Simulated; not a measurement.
# O10V4Li2, r2SCAN: a self-consistent calculation at fixed positions

Program: an electronic-structure code (development build), plane waves with its own PAW datasets. The cell matches entry 1529744 of the Crystallography Open Database, at 1.000 times its volume per atom.

## Input

Lengths are in Å, energies in eV and positions fractional. Keys for the starting density, mixing and convergence are left out.

```yaml
crystal:
  lattice:
    - [-11.2423, 0.0, 0.0]
    - [0.0, -4.9527, 1.8009]
    - [0.0, 4.9527, 1.8009]
  atoms:
    - { symbol: O, position: [0.8731, 0.9536, 0.0464] }
    - { symbol: O, position: [0.1269, 0.0464, 0.9536] }
    - { symbol: O, position: [0.3731, 0.0464, 0.9536] }
    - { symbol: O, position: [0.6269, 0.9536, 0.0464] }
    - { symbol: V, position: [0.599, 0.794, 0.206] }
    - { symbol: V, position: [0.401, 0.206, 0.794] }
    - { symbol: V, position: [0.099, 0.206, 0.794] }
    - { symbol: V, position: [0.901, 0.794, 0.206] }
    - { symbol: O, position: [0.9271, 0.2374, 0.7626] }
    - { symbol: O, position: [0.0729, 0.7626, 0.2374] }
    - { symbol: O, position: [0.4271, 0.7626, 0.2374] }
    - { symbol: O, position: [0.5729, 0.2374, 0.7626] }
    - { symbol: Li, position: [0.25, 0.891, 0.109] }
    - { symbol: Li, position: [0.75, 0.109, 0.891] }
    - { symbol: O, position: [0.75, 0.7145, 0.2855] }
    - { symbol: O, position: [0.25, 0.2855, 0.7145] }
kpoints:
  mp_grid: { grid: [2, 5, 5], shift: [0.0, 0.5, 0.5] }
magnetization:
  spin_polarized: false
scf:
  occupations: { method: fermi_dirac, width: 0.0335 }
  lower_state_search: "off"
hamiltonian:
  pseudopotentials: { kind: paw }
  xc: r2scan
basis:
  ecutwfc: 500
```

## Result

- Free energy: -17778.7266 eV per cell, -1111.1704 eV per atom (its zero depends on the PAW datasets)
- Energy extrapolated to zero smearing: -17778.7137 eV per cell
- Valence electrons: 118
- k-points at the start of the run: 18
- Spin: not polarised

Electrons near each atom are the smooth valence density's integral over a sphere (radii in Å: O 0.95, V 1.40, Li 1.40). The spheres may overlap, only waves up to 11 Å⁻¹ are summed, and the values aren't ionic charges.

| Atom | Electrons |
|---|---|
| O 1 | 5.73 |
| O 2 | 5.73 |
| O 3 | 5.73 |
| O 4 | 5.73 |
| V 5 | 14.05 |
| V 6 | 14.05 |
| V 7 | 14.05 |
| V 8 | 14.05 |
| O 9 | 5.81 |
| O 10 | 5.81 |
| O 11 | 5.81 |
| O 12 | 5.81 |
| Li 13 | 3.09 |
| Li 14 | 3.09 |
| O 15 | 5.76 |
| O 16 | 5.76 |

Long-wave Fourier components of the smooth valence density, as its integral over the cell times exp(-iG·r), in electrons:

| h k l | d, Å | Re | Im |
|---|---|---|---|
| 2 0 0 | 5.621 | 11.0 | 0.00 |
| 0 1 -1 | 4.953 | -48.0 | 0.00 |
| 1 1 -1 | 4.532 | -10.4 | 0.00 |
| 1 -1 1 | 4.532 | 10.4 | 0.00 |
| 2 1 -1 | 3.716 | -14.2 | 0.00 |
| 2 -1 1 | 3.716 | -14.2 | 0.00 |
| 0 0 1 | 3.385 | 30.5 | 0.00 |
| 0 1 0 | 3.385 | 30.5 | 0.00 |
| 1 0 1 | 3.241 | 21.5 | 0.00 |
| 1 0 -1 | 3.241 | -21.5 | 0.00 |
| 1 1 0 | 3.241 | -21.5 | 0.00 |
| 1 -1 0 | 3.241 | 21.5 | 0.00 |
| 3 1 -1 | 2.988 | -28.0 | 0.00 |
| 3 -1 1 | 2.988 | 28.0 | 0.00 |

This state isn't known to be the ground state.
